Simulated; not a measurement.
# ScB2, PBE: a self-consistent calculation at fixed positions

Program: an electronic-structure code (development build), plane waves with its own PAW datasets. The cell matches entry 1510831 of the Crystallography Open Database, at 1.017 times its volume per atom.

## Input

Lengths are in Å, energies in eV and positions fractional. Keys for the starting density, mixing and convergence are left out.

```yaml
crystal:
  lattice:
    - [1.583907, 2.743407, 0.0]
    - [-1.583907, 2.743407, 0.0]
    - [0.0, 0.0, 3.539906]
  atoms:
    - { symbol: Sc, position: [0.0, 0.0, 0.0] }
    - { symbol: B, position: [0.3333, 0.3334, 0.5] }
    - { symbol: B, position: [0.6666, 0.6667, 0.5] }
kpoints:
  mp_grid: { grid: [7, 7, 5], shift: [0.0, 0.0, 0.5] }
magnetization:
  spin_polarized: false
scf:
  occupations: { method: fermi_dirac }
  lower_state_search: "off"
hamiltonian:
  pseudopotentials: { kind: paw }
  xc: pbe
basis:
  ecutwfc: 420
```

## Result

- Free energy: -2450.1729 eV per cell, -816.7243 eV per atom (its zero depends on the PAW datasets)
- Energy extrapolated to zero smearing: -2450.1562 eV per cell
- Valence electrons: 17
- k-points at the start of the run: 48
- Spin: not polarised

Electrons near each atom are the smooth valence density's integral over a sphere (radii in Å: Sc 1.40, B 1.15). The spheres may overlap, only waves up to 11 Å⁻¹ are summed, and the values aren't ionic charges.

| Atom | Electrons |
|---|---|
| Sc 1 | 9.87 |
| B 2 | 3.13 |
| B 3 | 3.13 |

Long-wave Fourier components of the smooth valence density, as its integral over the cell times exp(-iG·r), in electrons:

| h k l | d, Å | Re | Im |
|---|---|---|---|
| 0 0 1 | 3.540 | 3.73 | 0.00 |
| 0 1 0 | 2.743 | 4.61 | 0.00 |
| 1 0 0 | 2.743 | 4.61 | 0.00 |
| 1 1 0 | 2.743 | 4.61 | 0.00 |
| 0 1 1 | 2.168 | 5.23 | 0.00 |
| 0 1 -1 | 2.168 | 5.23 | 0.00 |
| 1 0 1 | 2.168 | 5.23 | 0.00 |
| 1 0 -1 | 2.168 | 5.23 | 0.00 |
| 1 1 1 | 2.168 | 5.23 | 0.00 |
| 1 1 -1 | 2.168 | 5.23 | 0.00 |
| 0 0 2 | 1.770 | 3.87 | 0.00 |
| 1 -1 0 | 1.584 | 2.84 | 0.00 |
| 1 2 0 | 1.584 | 2.84 | 0.00 |
| 2 1 0 | 1.584 | 2.84 | 0.00 |

This state isn't known to be the ground state.
